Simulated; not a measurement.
# EuKS2, r2SCANh: a self-consistent calculation at fixed positions

Program: an electronic-structure code (development build), plane waves with its own PAW datasets. The cell is strained, with displaced atoms. It was generated, and needn't be a real material.

## Input

Lengths are in Å, energies in eV and positions fractional. Keys for the starting density, mixing and convergence are left out.

```yaml
crystal:
  lattice:
    - [4.114335, -0.000915, -0.000326]
    - [-2.057959, 3.564105, 0.001519]
    - [-2.05801, 1.191119, 7.300989]
  atoms:
    - { symbol: Eu, position: [0.488285, 0.53054, 0.483589], spin: 7.0 }
    - { symbol: K, position: [0.997386, 0.056696, 0.966852] }
    - { symbol: S, position: [0.314287, 0.84359, 0.694162] }
    - { symbol: S, position: [0.720842, 0.219447, 0.295941] }
kpoints:
  mp_grid: { grid: [5, 5, 3], shift: [0, 0, 0] }
magnetization:
  spin_polarized: true
scf:
  occupations: { method: fermi_dirac, width: 0.0283 }
hamiltonian:
  pseudopotentials: { kind: paw }
  xc: r2scanh
basis:
  ecutwfc: 500
```

## Result

- Free energy: -12140.2406 eV per cell, -3035.0601 eV per atom (its zero depends on the PAW datasets)
- Energy extrapolated to zero smearing: -12140.2406 eV per cell
- Valence electrons: 38
- k-points at the start of the run: 38
- Spin: collinear
- Total spin moment of the cell: about 6.0 μB

Electrons near each atom are the smooth valence density's integral over a sphere (radii in Å: Eu 1.40, K 1.40, S 1.32). The spheres may overlap, only waves up to 11 Å⁻¹ are summed, and the values aren't ionic charges. The spin moments are the program's own, from other spheres that don't overlap.

| Atom | Electrons | Spin moment, μB |
|---|---|---|
| Eu 1 | 14.68 | 6.17 |
| K 2 | 7.85 | 0.00 |
| S 3 | 5.42 | -0.12 |
| S 4 | 5.43 | -0.12 |

Long-wave Fourier components of the smooth valence density, as the integral over the cell of the density times exp(-iG·r), in electrons:

| h k l | d, Å | Re | Im |
|---|---|---|---|
| 0 0 1 | 7.300 | -10.6 | 0.00 |
| 0 0 2 | 3.650 | 10.5 | 4.30 |
| 1 -1 -1 | 3.518 | -3.47 | -0.72 |
| 0 1 0 | 3.517 | -2.62 | -0.46 |
| 1 0 0 | 3.517 | -7.06 | -0.49 |
| 0 1 1 | 3.389 | 9.61 | -0.68 |
| 1 -1 0 | 3.389 | 8.91 | 4.25 |
| 1 0 -1 | 3.388 | 10.8 | -0.62 |
| 1 -1 -2 | 2.988 | 19.1 | 0.47 |
| 1 0 1 | 2.986 | 19.7 | 2.35 |
| 0 1 -1 | 2.986 | 17.3 | -6.37 |
| 0 1 2 | 2.765 | -3.08 | -0.02 |
| 1 -1 1 | 2.764 | -2.51 | -0.44 |
| 1 0 -2 | 2.764 | -0.86 | -1.28 |

This state isn't known to be the ground state.
